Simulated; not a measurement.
# Ta4Zn4As6Mo, PBE: a self-consistent calculation at fixed positions

Program: an electronic-structure code (development build), plane waves with its own PAW datasets. The cell is a crystal's, with a point defect. It was generated, and needn't be a real material.

## Input

Lengths are in Å, energies in eV and positions fractional. Keys for the starting density, mixing and convergence are left out.

```yaml
crystal:
  lattice:
    - [-0.049476, 4.128644, 0.057979]
    - [7.698807, -2.158126, -0.037274]
    - [-0.993184, 1.945573, -9.220921]
  atoms:
    - { symbol: Ta, position: [0.25997, 0.874583, 0.347898] }
    - { symbol: Ta, position: [0.737645, 0.117741, 0.672657] }
    - { symbol: Ta, position: [0.381773, 0.725545, 0.949433] }
    - { symbol: Ta, position: [0.596138, 0.271049, 0.040709] }
    - { symbol: Zn, position: [0.022478, 0.768759, 0.68834] }
    - { symbol: Zn, position: [0.963298, 0.233635, 0.308453] }
    - { symbol: Zn, position: [0.398831, 0.475734, 0.673379] }
    - { symbol: Zn, position: [0.589902, 0.525273, 0.35318] }
    - { symbol: As, position: [0.069111, 0.025522, 0.870463] }
    - { symbol: As, position: [0.879525, 0.970545, 0.140826] }
    - { symbol: As, position: [0.131622, 0.511538, 0.202954] }
    - { symbol: As, position: [0.84042, 0.495025, 0.797896] }
    - { symbol: As, position: [0.39397, 0.234251, 0.452061] }
    - { symbol: As, position: [0.593328, 0.759437, 0.537562] }
    - { symbol: Mo, position: [0.065842, 0.571053, 0.497609] }
kpoints:
  mp_grid: { grid: [5, 3, 2], shift: [0.5, 0.0, 0.0] }
magnetization:
  spin_polarized: false
scf:
  occupations: { method: gaussian, width: 0.2438 }
  lower_state_search: "off"
hamiltonian:
  pseudopotentials: { kind: paw }
  xc: pbe
basis:
  ecutwfc: 420
```

## Result

- Free energy: -87086.9693 eV per cell, -5805.7980 eV per atom (its zero depends on the PAW datasets)
- Energy extrapolated to zero smearing: -87086.7515 eV per cell
- Valence electrons: 204
- k-points at the start of the run: 16
- Spin: not polarised

Electrons near each atom are the smooth valence density's integral over a sphere (radii in Å: Ta 1.40, Zn 1.40, As 1.40, Mo 1.40). The spheres may overlap, only waves up to 11 Å⁻¹ are summed, and the values aren't ionic charges.

| Atom | Electrons |
|---|---|
| Ta 1 | 10.85 |
| Ta 2 | 10.75 |
| Ta 3 | 10.73 |
| Ta 4 | 10.71 |
| Zn 5 | 11.90 |
| Zn 6 | 11.53 |
| Zn 7 | 11.63 |
| Zn 8 | 11.87 |
| As 9 | 14.05 |
| As 10 | 14.02 |
| As 11 | 14.20 |
| As 12 | 14.26 |
| As 13 | 14.21 |
| As 14 | 14.59 |
| Mo 15 | 13.22 |

Long-wave Fourier components of the smooth valence density, as its integral over the cell times exp(-iG·r), in electrons:

| h k l | d, Å | Re | Im |
|---|---|---|---|
| 0 0 1 | 9.248 | -23.6 | 0.67 |
| 0 1 0 | 7.631 | -16.0 | 6.87 |
| 0 1 -1 | 6.210 | 30.6 | -6.21 |
| 0 1 1 | 5.608 | 4.95 | -7.54 |
| 0 0 2 | 4.624 | -7.61 | 5.29 |
| 0 1 -2 | 4.150 | 0.56 | 6.92 |
| 1 -1 0 | 3.920 | 3.17 | 1.76 |
| 1 -1 1 | 3.920 | 13.1 | 4.33 |
| 1 0 0 | 3.912 | 12.0 | -1.07 |
| 1 0 1 | 3.827 | 5.42 | 5.34 |
| 0 2 0 | 3.816 | 12.2 | -9.02 |
| 0 1 2 | 3.785 | 15.6 | 4.56 |
| 0 2 -1 | 3.663 | 9.92 | 5.67 |
| 1 0 -1 | 3.414 | 24.4 | 6.31 |

This state isn't known to be the ground state.
